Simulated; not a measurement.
# OsI2, a composed functional: a self-consistent calculation at fixed positions

Program: an electronic-structure code (development build), plane waves with its own PAW datasets. The cell is a known structure type with other elements put in, at an estimated volume. It was generated, and needn't be a real material.

## Input

Lengths are in Å, energies in eV and positions fractional. Keys for the starting density, mixing and convergence are left out.

```yaml
crystal:
  lattice:
    - [0.01627569, -2.12243196, 3.44321577]
    - [1.16097652, -1.77682702, -3.44321577]
    - [5.88513549, 1.77682702, 3.44321577]
  atoms:
    - { symbol: Os, position: [0.0, 0.0, 0.0] }
    - { symbol: I, position: [0.75, 0.25, 0.75] }
    - { symbol: I, position: [0.25, 0.75, 0.25] }
kpoints:
  mp_grid: { grid: [5, 5, 3], shift: [0.5, 0.5, 0.0] }
magnetization:
  spin_polarized: false
scf:
  occupations: { method: fermi_dirac }
  lower_state_search: "off"
hamiltonian:
  pseudopotentials: { kind: paw }
  xc: { exchange: slater, correlation: lda }
basis:
  ecutwfc: 420
```

## Result

- Free energy: -25827.8123 eV per cell, -8609.2708 eV per atom (its zero depends on the PAW datasets)
- Energy extrapolated to zero smearing: -25827.7924 eV per cell
- Valence electrons: 50
- k-points at the start of the run: 24
- Spin: not polarised

Electrons near each atom are the smooth valence density's integral over a sphere (radii in Å: Os 1.40, I 1.40). The spheres may overlap, only waves up to 11 Å⁻¹ are summed, and the values aren't ionic charges.

| Atom | Electrons |
|---|---|
| Os 1 | 14.54 |
| I 2 | 15.02 |
| I 3 | 15.02 |

Long-wave Fourier components of the smooth valence density, as the integral over the cell of the density times exp(-iG·r), in electrons:

| h k l | d, Å | Re | Im |
|---|---|---|---|
| 0 0 1 | 6.646 | 14.2 | 0.00 |
| 1 0 0 | 3.465 | 10.4 | 0.00 |
| 0 1 0 | 3.465 | 10.4 | 0.00 |
| 1 -1 1 | 3.443 | 10.3 | 0.00 |
| 0 0 2 | 3.323 | -11.8 | 0.00 |
| 1 0 1 | 3.319 | -11.8 | 0.00 |
| 0 1 -1 | 3.319 | -11.8 | 0.00 |
| 1 -1 0 | 3.296 | -11.8 | 0.00 |
| 0 1 1 | 2.874 | 28.0 | 0.00 |
| 1 0 -1 | 2.874 | 28.0 | 0.00 |
| 1 -1 2 | 2.864 | 27.9 | 0.00 |
| 1 0 2 | 2.640 | 7.86 | 0.00 |
| 0 1 -2 | 2.640 | 7.86 | 0.00 |
| 1 -1 -1 | 2.626 | 7.81 | 0.00 |

This state isn't known to be the ground state.
